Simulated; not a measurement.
# Al2F2O8, r2SCAN: a self-consistent calculation at fixed positions

Program: an electronic-structure code (development build), plane waves with its own PAW datasets. The cell is a known structure type with other elements put in, then strained and with its atoms displaced. It was generated, and needn't be a real material.

## Input

Lengths are in Å, energies in eV and positions fractional. Keys for the starting density, mixing and convergence are left out.

```yaml
crystal:
  lattice:
    - [4.727381, -0.012212, 0.035147]
    - [-2.345075, 4.280987, 0.05039]
    - [0.057431, 0.127478, 8.107159]
  atoms:
    - { symbol: Al, position: [0.353395, 0.633276, 0.062705] }
    - { symbol: Al, position: [0.630595, 0.353371, 0.566256] }
    - { symbol: F, position: [0.322316, 0.704686, 0.439449] }
    - { symbol: F, position: [0.679004, 0.286104, 0.934823] }
    - { symbol: O, position: [0.339658, 0.670576, 0.259927] }
    - { symbol: O, position: [0.668625, 0.328632, 0.764046] }
    - { symbol: O, position: [0.53401, 0.970264, 0.974712] }
    - { symbol: O, position: [0.455012, 0.016734, 0.477413] }
    - { symbol: O, position: [0.999048, 0.448476, 0.988946] }
    - { symbol: O, position: [0.986171, 0.549536, 0.484636] }
    - { symbol: O, position: [0.532577, 0.435376, 0.027391] }
    - { symbol: O, position: [0.465961, 0.553816, 0.525462] }
kpoints:
  mp_grid: { grid: [4, 4, 3], shift: [0.0, 0.0, 0.5] }
magnetization:
  spin_polarized: false
scf:
  occupations: { method: fermi_dirac }
  lower_state_search: "off"
hamiltonian:
  pseudopotentials: { kind: paw }
  xc: r2scan
basis:
  ecutwfc: 500
```

## Result

- Free energy: -7199.5686 eV per cell, -599.9641 eV per atom (its zero depends on the PAW datasets)
- Energy extrapolated to zero smearing: -7199.5638 eV per cell
- Valence electrons: 68
- k-points at the start of the run: 26
- Spin: not polarised

Electrons near each atom are the smooth valence density's integral over a sphere (radii in Å: Al 1.40, F 0.96, O 0.95). The spheres may overlap, only waves up to 11 Å⁻¹ are summed, and the values aren't ionic charges.

| Atom | Electrons |
|---|---|
| Al 1 | 6.51 |
| Al 2 | 6.47 |
| F 3 | 7.17 |
| F 4 | 7.24 |
| O 5 | 5.81 |
| O 6 | 5.90 |
| O 7 | 5.94 |
| O 8 | 5.90 |
| O 9 | 5.89 |
| O 10 | 5.86 |
| O 11 | 5.86 |
| O 12 | 5.93 |

Long-wave Fourier components of the smooth valence density, as its integral over the cell times exp(-iG·r), in electrons:

| h k l | d, Å | Re | Im |
|---|---|---|---|
| 0 0 1 | 8.104 | 0.11 | 0.02 |
| 0 1 0 | 4.273 | -18.7 | -0.08 |
| 1 0 0 | 4.139 | -21.2 | 0.18 |
| 1 -1 0 | 4.134 | -24.6 | -0.15 |
| 0 0 2 | 4.052 | 28.5 | 9.19 |
| 0 1 1 | 3.830 | 13.0 | -13.8 |
| 0 1 -1 | 3.732 | -12.3 | -14.4 |
| 1 0 1 | 3.728 | -12.7 | 12.2 |
| 1 -1 -1 | 3.687 | -10.5 | -3.14 |
| 1 -1 1 | 3.679 | 9.42 | -3.95 |
| 1 0 -1 | 3.645 | 12.5 | 12.1 |
| 0 1 2 | 2.988 | -5.51 | 2.14 |
| 1 0 2 | 2.937 | -6.65 | -1.63 |
| 1 -1 -2 | 2.897 | -9.35 | 11.3 |

This state isn't known to be the ground state.
